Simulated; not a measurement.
# Rb, r2SCAN: a self-consistent calculation at fixed positions

Program: an electronic-structure code (development build), plane waves with its own PAW datasets. The cell matches entry 9012878 of the Crystallography Open Database, at 1.023 times its volume per atom.

## Input

Lengths are in Å, energies in eV and positions fractional. Keys for the starting density, mixing and convergence are left out.

```yaml
crystal:
  lattice:
    - [-2.82954663, 2.82954663, 2.82954663]
    - [2.82954663, -2.82954663, 2.82954663]
    - [2.82954663, 2.82954663, -2.82954663]
  atoms:
    - { symbol: Rb, position: [0.0, 0.0, 0.0] }
kpoints:
  mp_grid: { grid: [5, 5, 5], shift: [0.0, 0.0, 0.0] }
magnetization:
  spin_polarized: false
scf:
  occupations: { method: fermi_dirac }
  lower_state_search: "off"
hamiltonian:
  pseudopotentials: { kind: paw }
  xc: r2scan
basis:
  ecutwfc: 500
```

## Result

- Free energy: -3278.0159 eV per cell, -3278.0159 eV per atom (its zero depends on the PAW datasets)
- Energy extrapolated to zero smearing: -3278.0016 eV per cell
- Valence electrons: 9
- k-points at the start of the run: 10
- Spin: not polarised

Electrons near each atom are the smooth valence density's integral over a sphere (radii in Å: Rb 1.40). The spheres may overlap, only waves up to 11 Å⁻¹ are summed, and the values aren't ionic charges.

| Atom | Electrons |
|---|---|
| Rb 1 | 7.43 |

Long-wave Fourier components of the smooth valence density, as its integral over the cell times exp(-iG·r), in electrons:

| h k l | d, Å | Re | Im |
|---|---|---|---|
| 0 0 1 | 4.002 | 5.51 | 0.00 |
| 0 1 0 | 4.002 | 5.51 | 0.00 |
| 0 1 -1 | 4.002 | 5.51 | 0.00 |
| 1 0 0 | 4.002 | 5.51 | 0.00 |
| 1 0 -1 | 4.002 | 5.51 | 0.00 |
| 1 -1 0 | 4.002 | 5.51 | 0.00 |
| 1 1 -1 | 2.829 | 3.88 | 0.00 |
| 1 -1 1 | 2.829 | 3.88 | 0.00 |
| 1 -1 -1 | 2.829 | 3.88 | 0.00 |
| 0 1 1 | 2.310 | 2.71 | 0.00 |
| 0 1 -2 | 2.310 | 2.71 | 0.00 |
| 0 2 -1 | 2.310 | 2.71 | 0.00 |
| 1 0 1 | 2.310 | 2.71 | 0.00 |
| 1 0 -2 | 2.310 | 2.71 | 0.00 |

This state isn't known to be the ground state.
